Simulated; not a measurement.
# Y2V2O8, a composed functional: a self-consistent calculation at fixed positions

Program: an electronic-structure code (development build), plane waves with its own PAW datasets. The cell is a known structure type with other elements put in, at an estimated volume. It was generated, and needn't be a real material.

## Input

Lengths are in Å, energies in eV and positions fractional. Keys for the starting density, mixing and convergence are left out.

```yaml
crystal:
  lattice:
    - [0.0, 4.93802855, 3.10954425]
    - [0.0, -4.93802855, 3.10954425]
    - [5.04142639, 0.0, -3.10954425]
  atoms:
    - { symbol: "Y", position: [0.875, 0.625, 0.25] }
    - { symbol: "Y", position: [0.125, 0.375, 0.75] }
    - { symbol: V, position: [0.375, 0.125, 0.25] }
    - { symbol: V, position: [0.625, 0.875, 0.75] }
    - { symbol: O, position: [0.1987, 0.1349, 0.4324] }
    - { symbol: O, position: [0.2025, 0.7663, 0.0676] }
    - { symbol: O, position: [0.7337, 0.2975, 0.4324] }
    - { symbol: O, position: [0.3651, 0.3013, 0.0676] }
    - { symbol: O, position: [0.8013, 0.8651, 0.5676] }
    - { symbol: O, position: [0.7975, 0.2337, 0.9324] }
    - { symbol: O, position: [0.2663, 0.7025, 0.5676] }
    - { symbol: O, position: [0.6349, 0.6987, 0.9324] }
kpoints:
  mp_grid: { grid: [4, 4, 4], shift: [0.5, 0.5, 0.0] }
magnetization:
  spin_polarized: false
scf:
  occupations: { method: fermi_dirac }
  lower_state_search: "off"
hamiltonian:
  pseudopotentials: { kind: paw }
  xc:
    exchange: { pbe: { weight: 1.0, kappa: 1.055, mu: 0.1923 } }
    correlation: lyp
basis:
  ecutwfc: 420
```

## Result

- Free energy: -18030.5447 eV per cell, -1502.5454 eV per atom (its zero depends on the PAW datasets)
- Energy extrapolated to zero smearing: -18030.5447 eV per cell
- Valence electrons: 96
- k-points at the start of the run: 15
- Spin: not polarised

Electrons near each atom are the smooth valence density's integral over a sphere (radii in Å: Y 1.40, V 1.40, O 0.95). The spheres may overlap, only waves up to 11 Å⁻¹ are summed, and the values aren't ionic charges.

| Atom | Electrons |
|---|---|
| Y 1 | 8.96 |
| Y 2 | 8.96 |
| V 3 | 15.11 |
| V 4 | 15.11 |
| O 5 | 5.78 |
| O 6 | 5.78 |
| O 7 | 5.78 |
| O 8 | 5.78 |
| O 9 | 5.78 |
| O 10 | 5.78 |
| O 11 | 5.78 |
| O 12 | 5.78 |

Long-wave Fourier components of the smooth valence density, as its integral over the cell times exp(-iG·r), in electrons:

| h k l | d, Å | Re | Im |
|---|---|---|---|
| 0 1 0 | 4.665 | 5.49 | 0.00 |
| 1 0 0 | 4.665 | -5.49 | 0.00 |
| 0 1 -1 | 4.665 | 5.49 | 0.00 |
| 1 0 -1 | 4.665 | 5.49 | 0.00 |
| 1 -1 1 | 3.528 | -36.7 | 0.00 |
| 1 -1 -1 | 3.528 | 36.7 | 0.00 |
| 0 1 1 | 2.833 | -14.7 | 0.00 |
| 1 0 1 | 2.833 | -14.7 | 0.00 |
| 0 1 -2 | 2.833 | -14.7 | 0.00 |
| 1 0 -2 | 2.833 | 14.7 | 0.00 |
| 1 -2 0 | 2.796 | 14.0 | 0.00 |
| 1 -2 1 | 2.796 | -14.0 | 0.00 |
| 2 -1 0 | 2.796 | -14.0 | 0.00 |
| 2 -1 -1 | 2.796 | -14.0 | 0.00 |

This state isn't known to be the ground state.
